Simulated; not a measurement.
# Li2ZrTeP6, BLYP: a self-consistent calculation at fixed positions

Program: an electronic-structure code (development build), plane waves with its own PAW datasets. The cell is a known structure type with other elements put in, at an estimated volume. It was generated, and needn't be a real material.

## Input

Lengths are in Å, energies in eV and positions fractional. Keys for the starting density, mixing and convergence are left out.

```yaml
crystal:
  lattice:
    - [6.035708, 0.0, 0.0]
    - [-3.017854, 5.227085, 0.0]
    - [-3.017854, 1.742362, 5.386473]
  atoms:
    - { symbol: Li, position: [0.29, 0.71, 0.87] }
    - { symbol: Li, position: [0.76, 0.24, 0.28] }
    - { symbol: Zr, position: [0.993, 0.007, 0.979] }
    - { symbol: Te, position: [0.5, 0.5, 0.5] }
    - { symbol: P, position: [0.126, 0.278, 0.231] }
    - { symbol: P, position: [0.722, 0.617, 0.231] }
    - { symbol: P, position: [0.383, 0.874, 0.231] }
    - { symbol: P, position: [0.228, 0.386, 0.728] }
    - { symbol: P, position: [0.614, 0.114, 0.728] }
    - { symbol: P, position: [0.886, 0.772, 0.728] }
kpoints:
  mp_grid: { grid: [4, 4, 4], shift: [0.0, 0.0, 0.5] }
magnetization:
  spin_polarized: false
scf:
  occupations: { method: fermi_dirac }
  lower_state_search: "off"
hamiltonian:
  pseudopotentials: { kind: paw }
  xc: blyp
basis:
  ecutwfc: 420
```

## Result

- Free energy: -16153.0994 eV per cell, -1615.3099 eV per atom (its zero depends on the PAW datasets)
- Energy extrapolated to zero smearing: -16152.9775 eV per cell
- Valence electrons: 64
- k-points at the start of the run: 12
- Spin: not polarised

Electrons near each atom are the smooth valence density's integral over a sphere (radii in Å: Li 1.40, Zr 1.40, Te 1.40, P 1.39). The spheres may overlap, only waves up to 11 Å⁻¹ are summed, and the values aren't ionic charges.

| Atom | Electrons |
|---|---|
| Li 1 | 3.23 |
| Li 2 | 3.21 |
| Zr 3 | 10.92 |
| Te 4 | 14.91 |
| P 5 | 4.70 |
| P 6 | 4.70 |
| P 7 | 4.70 |
| P 8 | 4.74 |
| P 9 | 4.74 |
| P 10 | 4.74 |

Long-wave Fourier components of the smooth valence density, as its integral over the cell times exp(-iG·r), in electrons:

| h k l | d, Å | Re | Im |
|---|---|---|---|
| 0 0 1 | 5.386 | -2.76 | 0.59 |
| 0 1 0 | 4.973 | -4.31 | -0.18 |
| 1 0 0 | 4.973 | -4.31 | 0.18 |
| 1 -1 -1 | 4.973 | -4.31 | -0.18 |
| 0 1 1 | 4.389 | 18.1 | 3.50 |
| 1 0 -1 | 4.389 | 18.1 | -3.50 |
| 1 -1 0 | 4.389 | 18.1 | 3.50 |
| 0 1 -1 | 3.196 | 17.6 | 0.41 |
| 1 0 1 | 3.196 | 17.6 | -0.41 |
| 1 -1 -2 | 3.196 | 17.6 | 0.41 |
| 1 1 0 | 3.018 | 14.0 | 0.15 |
| 1 -2 -1 | 3.018 | 14.0 | 0.15 |
| 2 -1 -1 | 3.018 | 14.0 | -0.15 |
| 0 1 2 | 2.749 | -4.42 | 2.30 |

This state isn't known to be the ground state.
